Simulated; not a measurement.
# B3LiCa4N6Ga, PBE: a self-consistent calculation at fixed positions

Program: an electronic-structure code (development build), plane waves with its own PAW datasets. The cell is a crystal's, with a point defect. It was generated, and needn't be a real material.

## Input

Lengths are in Å, energies in eV and positions fractional. Keys for the starting density, mixing and convergence are left out.

```yaml
crystal:
  lattice:
    - [-3.546751, 3.554003, 3.564409]
    - [3.558859, -3.541505, 3.564018]
    - [3.561029, 3.555783, -3.551911]
  atoms:
    - { symbol: B, position: [0.975652, 0.471456, 0.46144] }
    - { symbol: B, position: [0.493038, 0.981111, 0.511037] }
    - { symbol: B, position: [0.512312, 0.506845, 0.008958] }
    - { symbol: Li, position: [0.030352, 0.029081, 0.031332] }
    - { symbol: Ca, position: [0.518849, 0.520093, 0.524151] }
    - { symbol: Ca, position: [0.465206, 0.987521, 0.998858] }
    - { symbol: Ca, position: [0.980598, 0.007268, 0.499863] }
    - { symbol: Ca, position: [0.985498, 0.49674, 0.002128] }
    - { symbol: "N", position: [0.037654, 0.336907, 0.318938] }
    - { symbol: "N", position: [0.331343, 0.024718, 0.329191] }
    - { symbol: "N", position: [0.988043, 0.681402, 0.668175] }
    - { symbol: "N", position: [0.702709, 0.025392, 0.679638] }
    - { symbol: "N", position: [0.315664, 0.29875, 0.021093] }
    - { symbol: "N", position: [0.692031, 0.676938, 0.994569] }
    - { symbol: Ga, position: [0.231217, 0.511388, 0.70756] }
kpoints:
  mp_grid: { grid: [4, 4, 4], shift: [0.5, 0.5, 0.0] }
magnetization:
  spin_polarized: false
scf:
  occupations: { method: fermi_dirac }
  lower_state_search: "off"
hamiltonian:
  pseudopotentials: { kind: paw }
  xc: pbe
basis:
  ecutwfc: 420
```

## Result

- Free energy: -14031.4027 eV per cell, -935.4268 eV per atom (its zero depends on the PAW datasets)
- Energy extrapolated to zero smearing: -14031.3441 eV per cell
- Valence electrons: 95
- k-points at the start of the run: 32
- Spin: not polarised

Electrons near each atom are the smooth valence density's integral over a sphere (radii in Å: B 1.15, Li 1.40, Ca 1.40, N 1.02, Ga 1.40). The spheres may overlap, only waves up to 11 Å⁻¹ are summed, and the values aren't ionic charges.

| Atom | Electrons |
|---|---|
| B 1 | 5.06 |
| B 2 | 4.72 |
| B 3 | 4.30 |
| Li 4 | 3.27 |
| Ca 5 | 8.76 |
| Ca 6 | 8.74 |
| Ca 7 | 8.67 |
| Ca 8 | 8.63 |
| N 9 | 5.32 |
| N 10 | 5.03 |
| N 11 | 5.03 |
| N 12 | 5.26 |
| N 13 | 4.94 |
| N 14 | 5.18 |
| Ga 15 | 13.49 |

Long-wave Fourier components of the smooth valence density, as its integral over the cell times exp(-iG·r), in electrons:

| h k l | d, Å | Re | Im |
|---|---|---|---|
| 0 1 0 | 5.046 | -9.52 | -0.05 |
| 1 0 0 | 5.043 | 3.52 | -10.7 |
| 0 0 1 | 5.041 | -1.76 | 10.6 |
| 1 0 -1 | 5.029 | -7.07 | 0.15 |
| 0 1 -1 | 5.025 | 6.22 | 10.2 |
| 1 -1 0 | 5.021 | 0.71 | 9.83 |
| 1 1 -1 | 3.564 | 0.27 | -8.51 |
| 1 -1 -1 | 3.560 | 1.83 | -3.66 |
| 1 -1 1 | 3.555 | -17.4 | -7.48 |
| 1 1 0 | 2.917 | -11.5 | 5.36 |
| 0 1 1 | 2.915 | -8.22 | -9.15 |
| 1 0 1 | 2.913 | -2.71 | 0.22 |
| 2 0 -1 | 2.906 | -8.22 | 11.5 |
| 0 2 -1 | 2.906 | -14.5 | -6.59 |

This state isn't known to be the ground state.
